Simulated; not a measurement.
# La2O2S, r2SCAN: a self-consistent calculation at fixed positions

Program: an electronic-structure code (development build), plane waves with its own PAW datasets. The cell is a known structure type with other elements put in, at an estimated volume. It was generated, and needn't be a real material.

## Input

Lengths are in Å, energies in eV and positions fractional. Keys for the starting density, mixing and convergence are left out.

```yaml
crystal:
  lattice:
    - [0.0, 3.963049, 0.0]
    - [3.963049, 0.0, 0.0]
    - [1.981525, 1.981525, -6.301567]
  atoms:
    - { symbol: La, position: [0.346, 0.346, 0.308] }
    - { symbol: La, position: [0.654, 0.654, 0.692] }
    - { symbol: O, position: [0.75, 0.25, 0.5] }
    - { symbol: O, position: [0.25, 0.75, 0.5] }
    - { symbol: S, position: [0.0, 0.0, 0.0] }
kpoints:
  mp_grid: { grid: [5, 5, 3], shift: [0.5, 0.5, 0.0] }
magnetization:
  spin_polarized: false
scf:
  occupations: { method: fermi_dirac }
  lower_state_search: "off"
hamiltonian:
  pseudopotentials: { kind: paw }
  xc: r2scan
basis:
  ecutwfc: 500
```

## Result

- Free energy: -14583.9531 eV per cell, -2916.7906 eV per atom (its zero depends on the PAW datasets)
- Energy extrapolated to zero smearing: -14583.9531 eV per cell
- Valence electrons: 40
- k-points at the start of the run: 24
- Spin: not polarised

Electrons near each atom are the smooth valence density's integral over a sphere (radii in Å: La 1.40, O 0.95, S 1.32). The spheres may overlap, only waves up to 11 Å⁻¹ are summed, and the values aren't ionic charges.

| Atom | Electrons |
|---|---|
| La 1 | 8.29 |
| La 2 | 8.29 |
| O 3 | 5.80 |
| O 4 | 5.80 |
| S 5 | 5.26 |

Long-wave Fourier components of the smooth valence density, as the integral over the cell of the density times exp(-iG·r), in electrons:

| h k l | d, Å | Re | Im |
|---|---|---|---|
| 0 0 1 | 6.302 | -12.3 | 0.00 |
| 0 1 0 | 3.780 | -2.53 | 0.00 |
| 0 1 1 | 3.780 | -2.53 | 0.00 |
| 1 0 0 | 3.780 | -2.53 | 0.00 |
| 1 0 1 | 3.780 | -2.53 | 0.00 |
| 0 0 2 | 3.151 | 5.86 | 0.00 |
| 0 1 2 | 2.883 | 9.85 | 0.00 |
| 1 0 2 | 2.883 | 9.85 | 0.00 |
| 1 0 -1 | 2.883 | 9.85 | 0.00 |
| 0 1 -1 | 2.883 | 9.85 | 0.00 |
| 1 1 1 | 2.802 | 0.67 | 0.00 |
| 1 -1 0 | 2.802 | 0.67 | 0.00 |
| 1 1 0 | 2.561 | 7.87 | 0.00 |
| 1 1 2 | 2.561 | 7.87 | 0.00 |

This state isn't known to be the ground state.
